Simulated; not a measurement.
# Nb6Tl2, PBE with spin-orbit coupling: a self-consistent calculation at fixed positions

Program: an electronic-structure code (development build), plane waves with its own PAW datasets. The cell matches entry 1521727 of the Crystallography Open Database, at 1.030 times its volume per atom.

## Input

Lengths are in Å, energies in eV and positions fractional. Keys for the starting density, mixing and convergence are left out.

```yaml
crystal:
  lattice:
    - [5.348536, 0.0, 0.0]
    - [0.0, 5.348536, 0.0]
    - [0.0, 0.0, 5.348536]
  atoms:
    - { symbol: Nb, position: [0.25, 0.0, 0.5], spin: 1, spin_axis: [0.0, 0.0, 1.0] }
    - { symbol: Nb, position: [0.5, 0.75, 0.0], spin: 1, spin_axis: [0.0, 0.0, 1.0] }
    - { symbol: Nb, position: [0.75, 0.0, 0.5], spin: 1, spin_axis: [0.0, 0.0, 1.0] }
    - { symbol: Nb, position: [0.5, 0.25, 0.0], spin: 1, spin_axis: [0.0, 0.0, 1.0] }
    - { symbol: Nb, position: [0.0, 0.5, 0.75], spin: 1, spin_axis: [0.0, 0.0, 1.0] }
    - { symbol: Nb, position: [0.0, 0.5, 0.25], spin: 1, spin_axis: [0.0, 0.0, 1.0] }
    - { symbol: Tl, position: [0.0, 0.0, 0.0] }
    - { symbol: Tl, position: [0.5, 0.5, 0.5] }
kpoints:
  mp_grid: { grid: [4, 4, 4], shift: [0.5, 0.5, 0.5] }
magnetization:
  noncollinear: true
  spin_orbit: true
scf:
  occupations: { method: fermi_dirac, width: 0.0595 }
hamiltonian:
  pseudopotentials: { kind: paw_fr }
  xc: pbe
basis:
  ecutwfc: 420
```

## Result

- Free energy: -50278.3530 eV per cell, -6284.7941 eV per atom (its zero depends on the PAW datasets)
- Energy extrapolated to zero smearing: -50278.2796 eV per cell
- Valence electrons: 104
- k-points at the start of the run: 6
- Spin: spinor wavefunctions, with every site's spin moment under 0.01 μB

Electrons near each atom are the smooth valence density's integral over a sphere (radii in Å: Nb 1.40, Tl 1.40). The spheres may overlap, only waves up to 11 Å⁻¹ are summed, and the values aren't ionic charges.

| Atom | Electrons |
|---|---|
| Nb 1 | 11.37 |
| Nb 2 | 11.37 |
| Nb 3 | 11.37 |
| Nb 4 | 11.37 |
| Nb 5 | 11.37 |
| Nb 6 | 11.37 |
| Tl 7 | 11.67 |
| Tl 8 | 11.67 |

Long-wave Fourier components of the smooth valence density, as its integral over the cell times exp(-iG·r), in electrons:

| h k l | d, Å | Re | Im |
|---|---|---|---|
| 0 1 1 | 3.782 | 0.15 | 0.00 |
| 0 1 -1 | 3.782 | 0.15 | 0.00 |
| 1 0 1 | 3.782 | 0.15 | 0.00 |
| 1 0 -1 | 3.782 | 0.15 | 0.00 |
| 1 1 0 | 3.782 | 0.15 | 0.00 |
| 1 -1 0 | 3.782 | 0.15 | 0.00 |
| 0 0 2 | 2.674 | 23.9 | 0.00 |
| 0 2 0 | 2.674 | 23.9 | 0.00 |
| 2 0 0 | 2.674 | 23.9 | 0.00 |
| 0 1 2 | 2.392 | 20.0 | 0.00 |
| 0 1 -2 | 2.392 | 20.0 | 0.00 |
| 0 2 1 | 2.392 | -20.0 | 0.00 |
| 0 2 -1 | 2.392 | -20.0 | 0.00 |
| 1 0 2 | 2.392 | -20.0 | 0.00 |

This state isn't known to be the ground state.
